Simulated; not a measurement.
# Tl2Se4Fe2, r2SCAN with spin-orbit coupling: a self-consistent calculation at fixed positions

Program: an electronic-structure code (development build), plane waves with its own PAW datasets. The cell is a known structure type with other elements put in, at an estimated volume. It was generated, and needn't be a real material.

## Input

Lengths are in Å, energies in eV and positions fractional. Keys for the starting density, mixing and convergence are left out.

```yaml
crystal:
  lattice:
    - [0.0, 0.0, 6.239615]
    - [4.010618, -4.010618, 3.119808]
    - [4.010618, 4.010618, -3.119808]
  atoms:
    - { symbol: Tl, position: [0.25, 0.0, 0.0] }
    - { symbol: Tl, position: [0.75, 0.0, 0.0] }
    - { symbol: Se, position: [0.6667, 0.5, 0.8334] }
    - { symbol: Se, position: [0.1667, 0.1666, 0.5] }
    - { symbol: Se, position: [0.3333, 0.5, 0.1666] }
    - { symbol: Se, position: [0.8333, 0.8334, 0.5] }
    - { symbol: Fe, position: [0.75, 0.5, 0.5], spin: 4, spin_axis: [0.61957, 0.61957, -0.48195] }
    - { symbol: Fe, position: [0.25, 0.5, 0.5], spin: -4, spin_axis: [0.61957, 0.61957, -0.48195] }
kpoints:
  mp_grid: { grid: [4, 3, 3], shift: [0.0, 0.5, 0.5] }
magnetization:
  noncollinear: true
  spin_orbit: true
scf:
  occupations: { method: gaussian, width: 0.2256 }
hamiltonian:
  pseudopotentials: { kind: paw_fr }
  xc: r2scan
basis:
  ecutwfc: 500
```

## Result

- Free energy: -53723.2292 eV per cell, -6715.4037 eV per atom (its zero depends on the PAW datasets)
- Energy extrapolated to zero smearing: -53723.2291 eV per cell
- Valence electrons: 122
- k-points at the start of the run: 36
- Spin: spinor wavefunctions
- Total spin moment of the cell: about (0.0, 0.0, 0.0) μB

Electrons near each atom are the smooth valence density's integral over a sphere (radii in Å: Tl 1.40, Se 1.40, Fe 1.40). The spheres may overlap, only waves up to 11 Å⁻¹ are summed, and the values aren't ionic charges. The spin moments are the program's own, under a smooth weight round each atom that overlaps its neighbours', so an atom can show some of a neighbour's spin and they needn't add up to the total.

| Atom | Electrons | Spin moment (x, y, z), μB |
|---|---|---|
| Tl 1 | 11.16 | 0.00, 0.00, 0.00 |
| Tl 2 | 11.16 | 0.00, 0.00, 0.00 |
| Se 3 | 15.04 | 0.00, 0.00, 0.00 |
| Se 4 | 15.04 | 0.00, 0.00, 0.00 |
| Se 5 | 15.04 | 0.00, 0.00, 0.00 |
| Se 6 | 15.04 | 0.00, 0.00, 0.00 |
| Fe 7 | 15.27 | 2.11, 2.11, -1.64 |
| Fe 8 | 15.27 | -2.11, -2.11, 1.64 |

Long-wave Fourier components of the smooth valence density, as the integral over the cell of the density times exp(-iG·r), in electrons:

| h k l | d, Å | Re | Im |
|---|---|---|---|
| 0 1 0 | 5.672 | -21.5 | 0.00 |
| 0 0 1 | 5.672 | -21.5 | 0.00 |
| 0 1 1 | 4.011 | 18.0 | 0.00 |
| 0 1 -1 | 4.011 | 18.0 | 0.00 |
| 2 1 -1 | 3.120 | 7.35 | 0.00 |
| 1 0 -2 | 3.110 | 33.5 | 0.00 |
| 1 1 -2 | 3.110 | -33.5 | 0.00 |
| 1 2 -1 | 3.110 | 33.5 | 0.00 |
| 1 -1 -1 | 3.110 | -33.5 | 0.00 |
| 1 2 0 | 3.110 | -33.5 | 0.00 |
| 1 -1 0 | 3.110 | 33.5 | 0.00 |
| 1 0 1 | 3.110 | -33.5 | 0.00 |
| 1 1 1 | 3.110 | 33.5 | 0.00 |
| 0 2 0 | 2.836 | 45.2 | 0.00 |

This state isn't known to be the ground state.
